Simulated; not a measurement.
# Fe2Cl2O2, HSE06: a self-consistent calculation at fixed positions

Program: an electronic-structure code (development build), plane waves with its own PAW datasets. The cell matches entry 2106381 of the Crystallography Open Database, at 1.014 times its volume per atom.

## Input

Lengths are in Å, energies in eV and positions fractional. Keys for the starting density, mixing and convergence are left out.

```yaml
crystal:
  lattice:
    - [3.79797395, 0.0, 0.0]
    - [0.0, 7.95464544, 0.0]
    - [0.0, 0.0, 3.31770105]
  atoms:
    - { symbol: Fe, position: [0.25, 0.11568, 0.75], spin: 4.0 }
    - { symbol: Fe, position: [0.75, 0.88432, 0.25], spin: -4.0 }
    - { symbol: Cl, position: [0.25, 0.33003, 0.25] }
    - { symbol: Cl, position: [0.75, 0.66997, 0.75] }
    - { symbol: O, position: [0.25, 0.95168, 0.25] }
    - { symbol: O, position: [0.75, 0.04832, 0.75] }
kpoints:
  mp_grid: { grid: [5, 3, 5], shift: [0, 0, 0] }
magnetization:
  spin_polarized: true
scf:
  occupations: { method: gaussian, width: 0.0516 }
hamiltonian:
  pseudopotentials: { kind: paw }
  xc: hse06
basis:
  ecutwfc: 420
```

## Result

- Free energy: -12256.2336 eV per cell, -2042.7056 eV per atom (its zero depends on the PAW datasets)
- Energy extrapolated to zero smearing: -12256.2336 eV per cell
- Valence electrons: 58
- k-points at the start of the run: 18
- Spin: collinear
- Total spin moment of the cell: about 0.0 μB

Electrons near each atom are the smooth valence density's integral over a sphere (radii in Å: Fe 1.40, Cl 1.28, O 0.95). The spheres may overlap, only waves up to 11 Å⁻¹ are summed, and the values aren't ionic charges. The spin moments are the program's own, from other spheres that don't overlap.

| Atom | Electrons | Spin moment, μB |
|---|---|---|
| Fe 1 | 15.48 | 3.98 |
| Fe 2 | 15.48 | -3.98 |
| Cl 3 | 6.27 | 0.18 |
| Cl 4 | 6.27 | -0.18 |
| O 5 | 5.77 | -0.02 |
| O 6 | 5.77 | 0.02 |

Long-wave Fourier components of the smooth valence density, as its integral over the cell times exp(-iG·r), in electrons:

| h k l | d, Å | Re | Im |
|---|---|---|---|
| 0 1 0 | 7.955 | 27.2 | 0.00 |
| 0 2 0 | 3.977 | 6.28 | 0.00 |
| 1 1 0 | 3.427 | -20.1 | 0.00 |
| 1 -1 0 | 3.427 | 20.1 | 0.00 |
| 0 1 1 | 3.062 | 11.2 | 0.00 |
| 0 1 -1 | 3.062 | -11.2 | 0.00 |
| 1 2 0 | 2.747 | -11.1 | 0.00 |
| 1 -2 0 | 2.747 | 11.1 | 0.00 |
| 0 3 0 | 2.651 | -1.02 | 0.00 |
| 0 2 1 | 2.548 | 29.0 | 0.00 |
| 0 2 -1 | 2.548 | -29.0 | 0.00 |
| 1 0 1 | 2.499 | 6.90 | 0.00 |
| 1 0 -1 | 2.499 | -6.90 | 0.00 |
| 1 1 1 | 2.384 | 9.37 | 0.00 |

This state isn't known to be the ground state. A hybrid can settle in a wrong state on a partly filled d or f shell, so these values are doubtful.
